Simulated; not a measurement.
# TiAl, PBE: a self-consistent calculation at fixed positions

Program: an electronic-structure code (development build), plane waves with its own PAW datasets. The cell is disordered. It was generated, and needn't be a real material.

## Input

Lengths are in Å, energies in eV and positions fractional. Keys for the starting density, mixing and convergence are left out.

```yaml
crystal:
  lattice:
    - [3.119813, -0.46145, 0.630897]
    - [-0.02156, 3.305578, -0.06917]
    - [0.679759, 0.399691, 3.430572]
  atoms:
    - { symbol: Ti, position: [0.33085, 0.48019, 0.351099] }
    - { symbol: Al, position: [0.061921, 0.959525, 0.955176] }
kpoints:
  mp_grid: { grid: [6, 6, 6], shift: [0.0, 0.0, 0.0] }
magnetization:
  spin_polarized: false
scf:
  occupations: { method: fermi_dirac }
  lower_state_search: "off"
hamiltonian:
  pseudopotentials: { kind: paw }
  xc: pbe
basis:
  ecutwfc: 420
```

## Result

- Free energy: -3036.0693 eV per cell, -1518.0346 eV per atom (its zero depends on the PAW datasets)
- Energy extrapolated to zero smearing: -3036.0291 eV per cell
- Valence electrons: 15
- k-points at the start of the run: 112
- Spin: not polarised

Electrons near each atom are the smooth valence density's integral over a sphere (radii in Å: Ti 1.40, Al 1.40). The spheres may overlap, only waves up to 11 Å⁻¹ are summed, and the values aren't ionic charges.

| Atom | Electrons |
|---|---|
| Ti 1 | 11.06 |
| Al 2 | 2.45 |

Long-wave Fourier components of the smooth valence density, as its integral over the cell times exp(-iG·r), in electrons:

| h k l | d, Å | Re | Im |
|---|---|---|---|
| 0 0 1 | 3.239 | -3.91 | -6.06 |
| 0 1 0 | 3.225 | -6.93 | -0.76 |
| 1 0 0 | 2.936 | -3.05 | -6.50 |
| 1 0 1 | 2.764 | -2.48 | 6.14 |
| 0 1 1 | 2.494 | 3.12 | 5.44 |
| 1 -1 0 | 2.429 | 3.62 | 4.73 |
| 1 -1 1 | 2.156 | 1.43 | -4.94 |
| 0 1 -1 | 2.122 | 3.34 | -3.75 |
| 1 1 1 | 2.046 | 2.46 | -4.28 |
| 1 1 0 | 1.981 | 1.57 | 4.48 |
| 1 0 -1 | 1.851 | 4.25 | 0.69 |
| 1 -1 -1 | 1.783 | -4.27 | 0.10 |
| 1 0 2 | 1.724 | 3.72 | -0.85 |
| 0 0 2 | 1.619 | -1.19 | 3.28 |

This state isn't known to be the ground state.
